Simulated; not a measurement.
# Hf2Ni4Sn2, r2SCAN: a self-consistent calculation at fixed positions

Program: an electronic-structure code (development build), plane waves with its own PAW datasets. The cell is strained, with displaced atoms. It was generated, and needn't be a real material.

## Input

Lengths are in Å, energies in eV and positions fractional. Keys for the starting density, mixing and convergence are left out.

```yaml
crystal:
  lattice:
    - [-3.08382, 6.189163, 3.105598]
    - [3.07193, 0.011883, 3.069944]
    - [3.084136, 3.094901, -0.000323]
  atoms:
    - { symbol: Hf, position: [0.25062, 0.774386, 0.485081] }
    - { symbol: Hf, position: [0.746796, 0.216065, 0.517283] }
    - { symbol: Ni, position: [0.146569, 0.390121, 0.272728] }
    - { symbol: Ni, position: [0.624249, 0.885532, 0.263266] }
    - { symbol: Ni, position: [0.360059, 0.12044, 0.72823] }
    - { symbol: Ni, position: [0.86293, 0.644028, 0.765294] }
    - { symbol: Sn, position: [0.9957, 0.029947, 0.986422] }
    - { symbol: Sn, position: [0.504771, 0.528825, 0.963627] }
kpoints:
  mp_grid: { grid: [3, 5, 5], shift: [0.0, 0.5, 0.0] }
magnetization:
  spin_polarized: false
scf:
  occupations: { method: fermi_dirac }
  lower_state_search: "off"
hamiltonian:
  pseudopotentials: { kind: paw }
  xc: r2scan
basis:
  ecutwfc: 500
```

## Result

- Free energy: -66927.7687 eV per cell, -8365.9711 eV per atom (its zero depends on the PAW datasets)
- Energy extrapolated to zero smearing: -66927.7087 eV per cell
- Valence electrons: 152
- k-points at the start of the run: 38
- Spin: not polarised

Electrons near each atom are the smooth valence density's integral over a sphere (radii in Å: Hf 1.40, Ni 1.38, Sn 1.40). The spheres may overlap, only waves up to 11 Å⁻¹ are summed, and the values aren't ionic charges.

| Atom | Electrons |
|---|---|
| Hf 1 | 24.17 |
| Hf 2 | 24.15 |
| Ni 3 | 18.00 |
| Ni 4 | 18.02 |
| Ni 5 | 17.99 |
| Ni 6 | 18.02 |
| Sn 7 | 12.54 |
| Sn 8 | 12.62 |

Long-wave Fourier components of the smooth valence density, as the integral over the cell of the density times exp(-iG·r), in electrons:

| h k l | d, Å | Re | Im |
|---|---|---|---|
| 1 0 0 | 7.145 | -2.14 | -1.07 |
| 1 0 1 | 3.724 | -2.74 | 4.56 |
| 0 1 1 | 3.715 | -6.10 | 3.33 |
| 0 1 0 | 3.703 | 8.54 | 1.98 |
| 2 0 0 | 3.572 | -28.7 | -0.57 |
| 0 0 1 | 3.564 | -23.8 | 3.20 |
| 1 1 1 | 3.563 | -10.4 | -2.27 |
| 1 -1 0 | 3.545 | -16.1 | 4.50 |
| 2 0 1 | 3.092 | -1.64 | 4.32 |
| 1 -1 -1 | 3.081 | -2.68 | -6.67 |
| 1 1 0 | 3.079 | -3.85 | 1.18 |
| 2 1 1 | 2.837 | 2.43 | -8.99 |
| 1 0 -1 | 2.833 | 6.73 | 3.03 |
| 2 -1 0 | 2.824 | -2.42 | -0.22 |

This state isn't known to be the ground state. Spin polarisation was switched off, and a magnetic state may lie much lower.
